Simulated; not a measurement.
# PbO6TeCs2, a composed functional: a self-consistent calculation at fixed positions

Program: an electronic-structure code (development build), plane waves with its own PAW datasets. The cell is a known structure type with other elements put in, then strained and with its atoms displaced. It was generated, and needn't be a real material.

## Input

Lengths are in Å, energies in eV and positions fractional. Keys for the starting density, mixing and convergence are left out.

```yaml
crystal:
  lattice:
    - [0.033983, 6.060644, 0.044308]
    - [6.134325, 0.033983, 0.13319]
    - [2.981198, 3.013064, -4.592889]
  atoms:
    - { symbol: Pb, position: [0.014754, 0.971815, 0.025447] }
    - { symbol: O, position: [0.238785, 0.243229, 0.017972] }
    - { symbol: O, position: [0.236193, 0.757259, 0.009733] }
    - { symbol: O, position: [0.731308, 0.724938, 0.999964] }
    - { symbol: O, position: [0.728752, 0.222389, 0.997712] }
    - { symbol: Te, position: [0.471626, 0.497528, 0.026999] }
    - { symbol: O, position: [0.27773, 0.276763, 0.402117] }
    - { symbol: O, position: [0.723439, 0.670273, 0.559837] }
    - { symbol: Cs, position: [0.752842, 0.269361, 0.470218] }
    - { symbol: Cs, position: [0.249659, 0.729884, 0.548326] }
kpoints:
  mp_grid: { grid: [4, 4, 4], shift: [0.0, 0.5, 0.5] }
magnetization:
  spin_polarized: false
scf:
  occupations: { method: fermi_dirac }
  lower_state_search: "off"
hamiltonian:
  pseudopotentials: { kind: paw }
  xc: { exchange: slater, correlation: pbe }
basis:
  ecutwfc: 420
```

## Result

- Free energy: -32435.2871 eV per cell, -3243.5287 eV per atom (its zero depends on the PAW datasets)
- Energy extrapolated to zero smearing: -32435.2061 eV per cell
- Valence electrons: 84
- k-points at the start of the run: 32
- Spin: not polarised

Electrons near each atom are the smooth valence density's integral over a sphere (radii in Å: Pb 1.40, O 0.95, Te 1.40, Cs 1.40). The spheres may overlap, only waves up to 11 Å⁻¹ are summed, and the values aren't ionic charges.

| Atom | Electrons |
|---|---|
| Pb 1 | 12.21 |
| O 2 | 5.51 |
| O 3 | 5.67 |
| O 4 | 5.51 |
| O 5 | 5.37 |
| Te 6 | 14.59 |
| O 7 | 5.67 |
| O 8 | 5.40 |
| Cs 9 | 6.69 |
| Cs 10 | 6.69 |

Long-wave Fourier components of the smooth valence density, as its integral over the cell times exp(-iG·r), in electrons:

| h k l | d, Å | Re | Im |
|---|---|---|---|
| 0 1 0 | 5.233 | -6.55 | 1.07 |
| 1 0 0 | 5.120 | -3.99 | -3.19 |
| 1 0 1 | 5.053 | -4.51 | -3.41 |
| 0 1 1 | 5.028 | -4.47 | 1.63 |
| 0 0 1 | 4.678 | 23.3 | -5.05 |
| 1 1 1 | 4.333 | 21.1 | 3.22 |
| 1 -1 0 | 4.287 | 20.9 | -2.87 |
| 1 1 0 | 3.246 | 16.1 | 1.00 |
| 1 -1 1 | 3.193 | 15.6 | -4.21 |
| 1 -1 -1 | 3.129 | 14.7 | 4.86 |
| 1 1 2 | 3.116 | 15.2 | -6.66 |
| 0 2 1 | 3.065 | 13.3 | 1.47 |
| 2 0 1 | 3.030 | 13.1 | -3.15 |
| 0 1 -1 | 2.830 | 6.90 | 1.28 |

This state isn't known to be the ground state.
